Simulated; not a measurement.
# Rb4AsO8Li2, PBE: a self-consistent calculation at fixed positions

Program: an electronic-structure code (development build), plane waves with its own PAW datasets. The cell is a crystal's, with a point defect. It was generated, and needn't be a real material.

## Input

Lengths are in Å, energies in eV and positions fractional. Keys for the starting density, mixing and convergence are left out.

```yaml
crystal:
  lattice:
    - [5.959926, 0.033006, 0.019643]
    - [2.946761, -5.86127, 0.004369]
    - [-0.026739, -0.007379, -8.152841]
  atoms:
    - { symbol: Rb, position: [0.39771, 0.200044, 0.995163] }
    - { symbol: Rb, position: [0.583368, 0.794732, 0.492468] }
    - { symbol: As, position: [0.31278, 0.36774, 0.556899] }
    - { symbol: O, position: [0.175597, 0.680105, 0.509561] }
    - { symbol: O, position: [0.81573, 0.307468, 0.041125] }
    - { symbol: Rb, position: [0.932567, 0.123339, 0.339092] }
    - { symbol: Rb, position: [0.028929, 0.912156, 0.846755] }
    - { symbol: O, position: [0.35531, 0.274407, 0.335053] }
    - { symbol: O, position: [0.648344, 0.714168, 0.871366] }
    - { symbol: Li, position: [0.787734, 0.431391, 0.776036] }
    - { symbol: Li, position: [0.225696, 0.558467, 0.266389] }
    - { symbol: O, position: [0.140005, 0.270665, 0.664717] }
    - { symbol: O, position: [0.875813, 0.698597, 0.147287] }
    - { symbol: O, position: [0.582898, 0.271137, 0.652099] }
    - { symbol: O, position: [0.399419, 0.734934, 0.163555] }
kpoints:
  mp_grid: { grid: [4, 3, 3], shift: [0.0, 0.0, 0.0] }
magnetization:
  spin_polarized: true
scf:
  occupations: { method: fermi_dirac }
hamiltonian:
  pseudopotentials: { kind: paw }
  xc: pbe
total_charge: 1
basis:
  ecutwfc: 420
```

## Result

- Free energy: -22872.3594 eV per cell, -1524.8240 eV per atom (its zero depends on the PAW datasets)
- Energy extrapolated to zero smearing: -22872.2480 eV per cell
- Valence electrons: 104
- k-points at the start of the run: 19
- Spin: collinear
- Total spin moment of the cell: about 5.9 μB

Electrons near each atom are the smooth valence density's integral over a sphere (radii in Å: Rb 1.40, As 1.40, O 0.95, Li 1.40). The spheres may overlap, only waves up to 11 Å⁻¹ are summed, and the values aren't ionic charges. The spin moments are the program's own, from other spheres that don't overlap.

| Atom | Electrons | Spin moment, μB |
|---|---|---|
| Rb 1 | 7.45 | 0.00 |
| Rb 2 | 7.45 | 0.01 |
| As 3 | 16.07 | 0.00 |
| O 4 | 5.56 | 0.10 |
| O 5 | 5.24 | 1.24 |
| Rb 6 | 7.46 | 0.01 |
| Rb 7 | 7.44 | 0.01 |
| O 8 | 5.60 | 0.10 |
| O 9 | 5.25 | 1.09 |
| Li 10 | 3.19 | 0.00 |
| Li 11 | 3.70 | 0.00 |
| O 12 | 5.72 | 0.02 |
| O 13 | 5.17 | 1.33 |
| O 14 | 5.77 | 0.02 |
| O 15 | 5.19 | 1.26 |

Long-wave Fourier components of the smooth valence density, as its integral over the cell times exp(-iG·r), in electrons:

| h k l | d, Å | Re | Im |
|---|---|---|---|
| 0 0 1 | 8.153 | -11.6 | 2.68 |
| 0 1 0 | 5.878 | -8.45 | -11.6 |
| 1 0 0 | 5.340 | -6.28 | -11.7 |
| 1 1 0 | 5.292 | -4.78 | 11.0 |
| 0 1 1 | 4.772 | 14.6 | 7.24 |
| 0 1 -1 | 4.764 | 1.41 | 10.1 |
| 1 0 -1 | 4.481 | 6.02 | 19.2 |
| 1 0 1 | 4.453 | 4.46 | 17.0 |
| 1 1 -1 | 4.449 | 4.26 | -12.4 |
| 1 1 1 | 4.428 | 2.80 | -17.3 |
| 0 0 2 | 4.076 | 10.2 | -7.43 |
| 0 1 2 | 3.352 | -10.7 | 11.2 |
| 0 1 -2 | 3.347 | 2.99 | -14.9 |
| 1 -1 0 | 3.291 | 15.4 | 3.54 |

This state isn't known to be the ground state.
